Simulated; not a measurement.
# RuPd6As4, a composed functional: a self-consistent calculation at fixed positions

Program: an electronic-structure code (development build), plane waves with its own PAW datasets. The cell is a known structure type with other elements put in, then strained and with its atoms displaced. It was generated, and needn't be a real material.

## Input

Lengths are in Å, energies in eV and positions fractional. Keys for the starting density, mixing and convergence are left out.

```yaml
crystal:
  lattice:
    - [3.854073, 6.467918, 0.168281]
    - [-3.765129, 6.416566, 0.069513]
    - [0.049065, 0.068202, 3.650441]
  atoms:
    - { symbol: Ru, position: [0.010995, 0.998584, 0.005567] }
    - { symbol: Pd, position: [0.509261, 0.933695, 0.95593] }
    - { symbol: Pd, position: [0.92526, 0.513622, 0.080282] }
    - { symbol: Pd, position: [0.545898, 0.548778, 0.990157] }
    - { symbol: Pd, position: [0.194778, 0.622663, 0.505855] }
    - { symbol: Pd, position: [0.620833, 0.185561, 0.512305] }
    - { symbol: Pd, position: [0.192594, 0.196469, 0.507812] }
    - { symbol: As, position: [0.322207, 0.348279, 0.005119] }
    - { symbol: As, position: [0.815962, 0.387299, 0.431387] }
    - { symbol: As, position: [0.352418, 0.827329, 0.471694] }
    - { symbol: As, position: [0.839715, 0.773764, 0.514121] }
kpoints:
  mp_grid: { grid: [3, 3, 5], shift: [0.5, 0.5, 0.0] }
magnetization:
  spin_polarized: false
scf:
  occupations: { method: fermi_dirac }
  lower_state_search: "off"
hamiltonian:
  pseudopotentials: { kind: paw }
  xc: { exchange: pbe, correlation: pbe }
basis:
  ecutwfc: 420
```

## Result

- Free energy: -67139.0310 eV per cell, -6103.5483 eV per atom (its zero depends on the PAW datasets)
- Energy extrapolated to zero smearing: -67138.9281 eV per cell
- Valence electrons: 184
- k-points at the start of the run: 23
- Spin: not polarised

Electrons near each atom are the smooth valence density's integral over a sphere (radii in Å: Ru 1.40, Pd 1.40, As 1.40). The spheres may overlap, only waves up to 11 Å⁻¹ are summed, and the values aren't ionic charges.

| Atom | Electrons |
|---|---|
| Ru 1 | 14.68 |
| Pd 2 | 17.38 |
| Pd 3 | 18.06 |
| Pd 4 | 17.42 |
| Pd 5 | 17.54 |
| Pd 6 | 17.22 |
| Pd 7 | 17.49 |
| As 8 | 14.25 |
| As 9 | 15.09 |
| As 10 | 14.43 |
| As 11 | 14.24 |

Long-wave Fourier components of the smooth valence density, as its integral over the cell times exp(-iG·r), in electrons:

| h k l | d, Å | Re | Im |
|---|---|---|---|
| 1 0 0 | 6.593 | -5.05 | -6.51 |
| 0 1 0 | 6.519 | -12.2 | -0.45 |
| 1 1 0 | 6.439 | -9.72 | -6.58 |
| 1 -1 0 | 3.808 | -9.47 | -6.62 |
| 2 1 0 | 3.760 | -2.96 | 0.55 |
| 1 2 0 | 3.719 | 0.07 | 4.03 |
| 0 0 1 | 3.648 | -12.0 | -6.27 |
| 2 0 0 | 3.297 | 0.97 | 7.55 |
| 0 2 0 | 3.260 | 5.20 | 3.22 |
| 1 0 1 | 3.249 | -7.15 | -5.92 |
| 1 1 1 | 3.225 | -12.5 | -9.60 |
| 2 2 0 | 3.219 | -2.06 | 0.29 |
| 0 1 -1 | 3.188 | -4.18 | -8.91 |
| 0 1 1 | 3.178 | -8.85 | 12.9 |

This state isn't known to be the ground state.
